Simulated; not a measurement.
# Bi4I4S4, r2SCAN: a self-consistent calculation at fixed positions

Program: an electronic-structure code (development build), plane waves with its own PAW datasets. The cell is strained, with displaced atoms. It was generated, and needn't be a real material.

## Input

Lengths are in Å, energies in eV and positions fractional. Keys for the starting density, mixing and convergence are left out.

```yaml
crystal:
  lattice:
    - [8.343553, 0.039366, 0.150273]
    - [0.04723, 10.111709, 0.018527]
    - [0.073538, 0.007557, 4.045577]
  atoms:
    - { symbol: Bi, position: [0.155982, 0.122329, 0.223605] }
    - { symbol: Bi, position: [0.890562, 0.882787, 0.746717] }
    - { symbol: Bi, position: [0.626682, 0.370839, 0.218956] }
    - { symbol: Bi, position: [0.341811, 0.588992, 0.752847] }
    - { symbol: I, position: [0.473598, 0.806959, 0.271625] }
    - { symbol: I, position: [0.514503, 0.190314, 0.776373] }
    - { symbol: I, position: [0.996087, 0.662039, 0.287358] }
    - { symbol: I, position: [0.979063, 0.311656, 0.784848] }
    - { symbol: S, position: [0.828543, 0.045811, 0.256378] }
    - { symbol: S, position: [0.146916, 0.951471, 0.706394] }
    - { symbol: S, position: [0.344505, 0.450596, 0.263238] }
    - { symbol: S, position: [0.661503, 0.549826, 0.736679] }
kpoints:
  mp_grid: { grid: [2, 2, 5], shift: [0.0, 0.5, 0.0] }
magnetization:
  spin_polarized: false
scf:
  occupations: { method: fermi_dirac }
  lower_state_search: "off"
hamiltonian:
  pseudopotentials: { kind: paw }
  xc: r2scan
basis:
  ecutwfc: 500
```

## Result

- Free energy: -83382.2071 eV per cell, -6948.5173 eV per atom (its zero depends on the PAW datasets)
- Energy extrapolated to zero smearing: -83382.2070 eV per cell
- Valence electrons: 152
- k-points at the start of the run: 10
- Spin: not polarised

Electrons near each atom are the smooth valence density's integral over a sphere (radii in Å: Bi 1.40, I 1.40, S 1.32). The spheres may overlap, only waves up to 11 Å⁻¹ are summed, and the values aren't ionic charges.

| Atom | Electrons |
|---|---|
| Bi 1 | 12.63 |
| Bi 2 | 12.91 |
| Bi 3 | 12.82 |
| Bi 4 | 12.80 |
| I 5 | 15.12 |
| I 6 | 15.20 |
| I 7 | 15.14 |
| I 8 | 15.12 |
| S 9 | 5.30 |
| S 10 | 5.56 |
| S 11 | 5.59 |
| S 12 | 5.28 |

Long-wave Fourier components of the smooth valence density, as the integral over the cell of the density times exp(-iG·r), in electrons:

| h k l | d, Å | Re | Im |
|---|---|---|---|
| 0 1 0 | 10.111 | -4.03 | -3.91 |
| 1 0 0 | 8.339 | 1.19 | -2.35 |
| 1 1 0 | 6.463 | 15.0 | 3.85 |
| 1 -1 0 | 6.404 | 5.99 | -3.42 |
| 0 2 0 | 5.056 | -16.1 | -1.80 |
| 1 2 0 | 4.341 | -18.6 | -5.96 |
| 1 -2 0 | 4.306 | 24.6 | -2.06 |
| 2 0 0 | 4.170 | 36.8 | 5.09 |
| 0 0 1 | 4.044 | 1.95 | 0.13 |
| 2 1 0 | 3.867 | -24.1 | -0.39 |
| 2 -1 0 | 3.842 | 23.6 | -2.76 |
| 0 1 1 | 3.759 | 13.4 | -10.4 |
| 0 1 -1 | 3.750 | -14.0 | -11.2 |
| 1 0 1 | 3.691 | -5.06 | 4.93 |

This state isn't known to be the ground state.
